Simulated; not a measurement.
# F6CuReSr2, PBEsol: a self-consistent calculation at fixed positions

Program: an electronic-structure code (development build), plane waves with its own PAW datasets. The cell is a known structure type with other elements put in, at an estimated volume. It was generated, and needn't be a real material.

## Input

Lengths are in Å, energies in eV and positions fractional. Keys for the starting density, mixing and convergence are left out.

```yaml
crystal:
  lattice:
    - [0.0, 5.87477511, 0.0]
    - [5.87477511, 0.0, 0.0]
    - [2.93738806, 2.93738806, -4.19854635]
  atoms:
    - { symbol: F, position: [0.2282, 0.2897, 0.0] }
    - { symbol: F, position: [0.2897, 0.7718, 0.0] }
    - { symbol: F, position: [0.7718, 0.7103, 0.0] }
    - { symbol: F, position: [0.7103, 0.2282, 0.0] }
    - { symbol: Cu, position: [0.0, 0.0, 0.0] }
    - { symbol: Re, position: [0.5, 0.5, 0.0] }
    - { symbol: Sr, position: [0.75, 0.25, 0.5] }
    - { symbol: Sr, position: [0.25, 0.75, 0.5] }
    - { symbol: F, position: [0.2575, 0.2575, 0.485] }
    - { symbol: F, position: [0.7425, 0.7425, 0.515] }
kpoints:
  mp_grid: { grid: [4, 4, 4], shift: [0.0, 0.0, 0.0] }
magnetization:
  spin_polarized: false
scf:
  occupations: { method: fermi_dirac }
  lower_state_search: "off"
hamiltonian:
  pseudopotentials: { kind: paw }
  xc: pbesol
basis:
  ecutwfc: 420
```

## Result

- Free energy: -29114.1214 eV per cell, -2911.4121 eV per atom (its zero depends on the PAW datasets)
- Energy extrapolated to zero smearing: -29113.9825 eV per cell
- Valence electrons: 96
- k-points at the start of the run: 14
- Spin: not polarised

Electrons near each atom are the smooth valence density's integral over a sphere (radii in Å: F 0.96, Cu 1.40, Re 1.40, Sr 1.40). The spheres may overlap, only waves up to 11 Å⁻¹ are summed, and the values aren't ionic charges.

| Atom | Electrons |
|---|---|
| F 1 | 6.73 |
| F 2 | 6.73 |
| F 3 | 6.73 |
| F 4 | 6.73 |
| Cu 5 | 18.50 |
| Re 6 | 14.26 |
| Sr 7 | 7.92 |
| Sr 8 | 7.92 |
| F 9 | 6.72 |
| F 10 | 6.72 |

Long-wave Fourier components of the smooth valence density, as its integral over the cell times exp(-iG·r), in electrons:

| h k l | d, Å | Re | Im |
|---|---|---|---|
| 0 1 1 | 4.814 | 3.27 | 0.00 |
| 1 0 1 | 4.814 | 3.27 | 0.00 |
| 0 1 0 | 4.814 | 3.27 | 0.00 |
| 1 0 0 | 4.814 | 3.27 | 0.00 |
| 0 0 1 | 4.199 | 27.2 | 0.00 |
| 1 1 1 | 4.154 | 26.2 | 0.00 |
| 1 -1 0 | 4.154 | 26.2 | 0.00 |
| 1 1 2 | 2.953 | 20.3 | 0.00 |
| 1 1 0 | 2.953 | 20.3 | 0.00 |
| 1 -1 1 | 2.953 | 20.3 | 0.00 |
| 1 -1 -1 | 2.953 | 20.3 | 0.00 |
| 0 2 1 | 2.937 | 22.6 | 0.00 |
| 2 0 1 | 2.937 | 22.6 | 0.00 |
| 0 1 2 | 2.527 | 6.97 | 0.00 |

This state isn't known to be the ground state.
